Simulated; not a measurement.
# Al16As15C, PBEsol: a self-consistent calculation at fixed positions

Program: an electronic-structure code (development build), plane waves with its own PAW datasets. The cell is a crystal's, with a point defect. It was generated, and needn't be a real material.

## Input

Lengths are in Å, energies in eV and positions fractional. Keys for the starting density, mixing and convergence are left out.

```yaml
crystal:
  lattice:
    - [-5.66891065, 5.66891065, 5.66891065]
    - [5.66891065, -5.66891065, 5.66891065]
    - [5.66891065, 5.66891065, -5.66891065]
  atoms:
    - { symbol: Al, position: [0.0, 0.0, 0.00318516] }
    - { symbol: Al, position: [0.0, 0.25318516, 0.75] }
    - { symbol: Al, position: [0.0, 0.5, 0.5] }
    - { symbol: Al, position: [0.0, 0.75, 0.25] }
    - { symbol: Al, position: [0.25318516, 0.0, 0.75] }
    - { symbol: Al, position: [0.25, 0.25, 0.5] }
    - { symbol: Al, position: [0.25, 0.5, 0.25] }
    - { symbol: Al, position: [0.25, 0.75, 0.0] }
    - { symbol: Al, position: [0.5, 0.0, 0.5] }
    - { symbol: Al, position: [0.5, 0.25, 0.25] }
    - { symbol: Al, position: [0.5, 0.5, 0.0] }
    - { symbol: Al, position: [0.5, 0.75, 0.75] }
    - { symbol: Al, position: [0.75, 0.0, 0.25] }
    - { symbol: Al, position: [0.75, 0.25, 0.0] }
    - { symbol: Al, position: [0.75, 0.5, 0.75] }
    - { symbol: Al, position: [0.74681484, 0.74681484, 0.49681484] }
    - { symbol: As, position: [0.25, 0.25, 0.25] }
    - { symbol: As, position: [0.25, 0.5, 0.0] }
    - { symbol: As, position: [0.25, 0.75, 0.75] }
    - { symbol: As, position: [0.25, 0.0, 0.5] }
    - { symbol: As, position: [0.5, 0.25, 0.0] }
    - { symbol: As, position: [0.5, 0.5, 0.75] }
    - { symbol: As, position: [0.5, 0.75, 0.5] }
    - { symbol: As, position: [0.5, 0.0, 0.25] }
    - { symbol: As, position: [0.75, 0.25, 0.75] }
    - { symbol: As, position: [0.75, 0.5, 0.5] }
    - { symbol: As, position: [0.75, 0.75, 0.25] }
    - { symbol: As, position: [0.75, 0.0, 0.0] }
    - { symbol: As, position: [0.0, 0.25, 0.5] }
    - { symbol: As, position: [0.0, 0.5, 0.25] }
    - { symbol: As, position: [0.0, 0.75, 0.0] }
    - { symbol: C, position: [0.0, 0.0, 0.75] }
kpoints:
  mp_grid: { grid: [3, 3, 3], shift: [0.0, 0.0, 0.0] }
magnetization:
  spin_polarized: true
  initial_magnetization: 1.0
scf:
  occupations: { method: fermi_dirac }
hamiltonian:
  pseudopotentials: { kind: paw }
  xc: pbesol
basis:
  ecutwfc: 420
```

## Result

- Free energy: -80843.4331 eV per cell, -2526.3573 eV per atom (its zero depends on the PAW datasets)
- Energy extrapolated to zero smearing: -80843.3420 eV per cell
- Valence electrons: 277
- k-points at the start of the run: 4
- Spin: collinear, with every site's spin moment under 0.01 μB

Electrons near each atom are the smooth valence density's integral over a sphere (radii in Å: Al 1.40, As 1.40, C 1.06). The spheres may overlap, only waves up to 11 Å⁻¹ are summed, and the values aren't ionic charges.

| Atom | Electrons |
|---|---|
| Al 1 | 2.07 |
| Al 2 | 2.07 |
| Al 3 | 2.20 |
| Al 4 | 2.20 |
| Al 5 | 2.07 |
| Al 6 | 2.20 |
| Al 7 | 2.20 |
| Al 8 | 2.20 |
| Al 9 | 2.20 |
| Al 10 | 2.20 |
| Al 11 | 2.20 |
| Al 12 | 2.20 |
| Al 13 | 2.20 |
| Al 14 | 2.20 |
| Al 15 | 2.20 |
| Al 16 | 2.07 |
| As 17 | 14.29 |
| As 18 | 14.29 |
| As 19 | 14.29 |
| As 20 | 14.29 |
| As 21 | 14.29 |
| As 22 | 14.29 |
| As 23 | 14.29 |
| As 24 | 14.29 |
| As 25 | 14.29 |
| As 26 | 14.29 |
| As 27 | 14.29 |
| As 28 | 14.29 |
| As 29 | 14.29 |
| As 30 | 14.29 |
| As 31 | 14.29 |
| C 32 | 3.24 |

Long-wave Fourier components of the smooth valence density, as its integral over the cell times exp(-iG·r), in electrons:

| h k l | d, Å | Re | Im |
|---|---|---|---|
| 0 0 1 | 8.017 | 0.00 | -10.3 |
| 0 1 0 | 8.017 | -10.3 | 0.00 |
| 0 1 -1 | 8.017 | 0.00 | 10.3 |
| 1 0 0 | 8.017 | -10.3 | 0.00 |
| 1 0 -1 | 8.017 | 0.00 | 10.3 |
| 1 -1 0 | 8.017 | -10.3 | 0.00 |
| 1 1 -1 | 5.669 | 0.00 | 9.79 |
| 1 -1 1 | 5.669 | 0.00 | -9.79 |
| 1 -1 -1 | 5.669 | 0.00 | 9.79 |
| 0 2 -1 | 4.629 | 0.03 | 9.24 |
| 1 1 0 | 4.629 | -9.24 | -0.03 |
| 1 1 -2 | 4.629 | 9.24 | 0.03 |
| 2 0 -1 | 4.629 | 0.03 | 9.24 |
| 0 1 1 | 4.629 | 0.03 | -9.24 |

This state isn't known to be the ground state.
